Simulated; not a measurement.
# Nd2C2O6, r2SCAN: a self-consistent calculation at fixed positions

Program: an electronic-structure code (development build), plane waves with its own PAW datasets. The cell is a known structure type with other elements put in, at an estimated volume. It was generated, and needn't be a real material.

## Input

Lengths are in Å, energies in eV and positions fractional. Keys for the starting density, mixing and convergence are left out.

```yaml
crystal:
  lattice:
    - [2.53856604, 4.39692428, 0.0]
    - [-2.53856604, 4.39692428, 0.0]
    - [0.0, -2.93127919, 5.89909024]
  atoms:
    - { symbol: Nd, position: [0.0, 0.0, 0.0] }
    - { symbol: Nd, position: [0.5, 0.5, 0.5] }
    - { symbol: C, position: [0.25, 0.25, 0.75] }
    - { symbol: C, position: [0.75, 0.75, 0.25] }
    - { symbol: O, position: [0.5015, 0.9985, 0.75] }
    - { symbol: O, position: [0.25, 0.5015, 0.75] }
    - { symbol: O, position: [0.9985, 0.25, 0.75] }
    - { symbol: O, position: [0.4985, 0.0015, 0.25] }
    - { symbol: O, position: [0.75, 0.4985, 0.25] }
    - { symbol: O, position: [0.0015, 0.75, 0.25] }
kpoints:
  mp_grid: { grid: [4, 4, 3], shift: [0.0, 0.0, 0.5] }
magnetization:
  spin_polarized: false
scf:
  occupations: { method: gaussian, width: 0.1301 }
  lower_state_search: standard
hamiltonian:
  pseudopotentials: { kind: paw }
  xc: r2scan
basis:
  ecutwfc: 500
```

## Result

- Free energy: -18605.1815 eV per cell, -1860.5181 eV per atom (its zero depends on the PAW datasets)
- Energy extrapolated to zero smearing: -18605.0308 eV per cell
- Valence electrons: 72
- k-points at the start of the run: 17
- Spin: not polarised

Electrons near each atom are the smooth valence density's integral over a sphere (radii in Å: Nd 1.40, C 1.06, O 0.95). The spheres may overlap, only waves up to 11 Å⁻¹ are summed, and the values aren't ionic charges.

| Atom | Electrons |
|---|---|
| Nd 1 | 11.64 |
| Nd 2 | 11.64 |
| C 3 | 6.12 |
| C 4 | 6.12 |
| O 5 | 6.04 |
| O 6 | 6.04 |
| O 7 | 6.04 |
| O 8 | 6.04 |
| O 9 | 6.04 |
| O 10 | 6.04 |

Long-wave Fourier components of the smooth valence density, as its integral over the cell times exp(-iG·r), in electrons:

| h k l | d, Å | Re | Im |
|---|---|---|---|
| 0 1 -1 | 3.938 | 2.30 | 0.00 |
| 1 0 -1 | 3.938 | 2.30 | 0.00 |
| 1 1 0 | 3.938 | 2.30 | 0.00 |
| 1 1 -2 | 3.119 | 27.3 | 0.00 |
| 0 1 1 | 3.119 | 27.3 | 0.00 |
| 1 0 1 | 3.119 | 27.3 | 0.00 |
| 0 0 2 | 2.950 | -17.7 | 0.00 |
| 1 2 -1 | 2.539 | 5.73 | 0.00 |
| 1 -1 0 | 2.539 | 5.73 | 0.00 |
| 2 1 -1 | 2.539 | 5.73 | 0.00 |
| 1 2 0 | 2.332 | -14.9 | 0.00 |
| 1 2 -2 | 2.332 | 14.9 | 0.00 |
| 1 -1 1 | 2.332 | -14.9 | 0.00 |
| 1 -1 -1 | 2.332 | 14.9 | 0.00 |

This state isn't known to be the ground state.
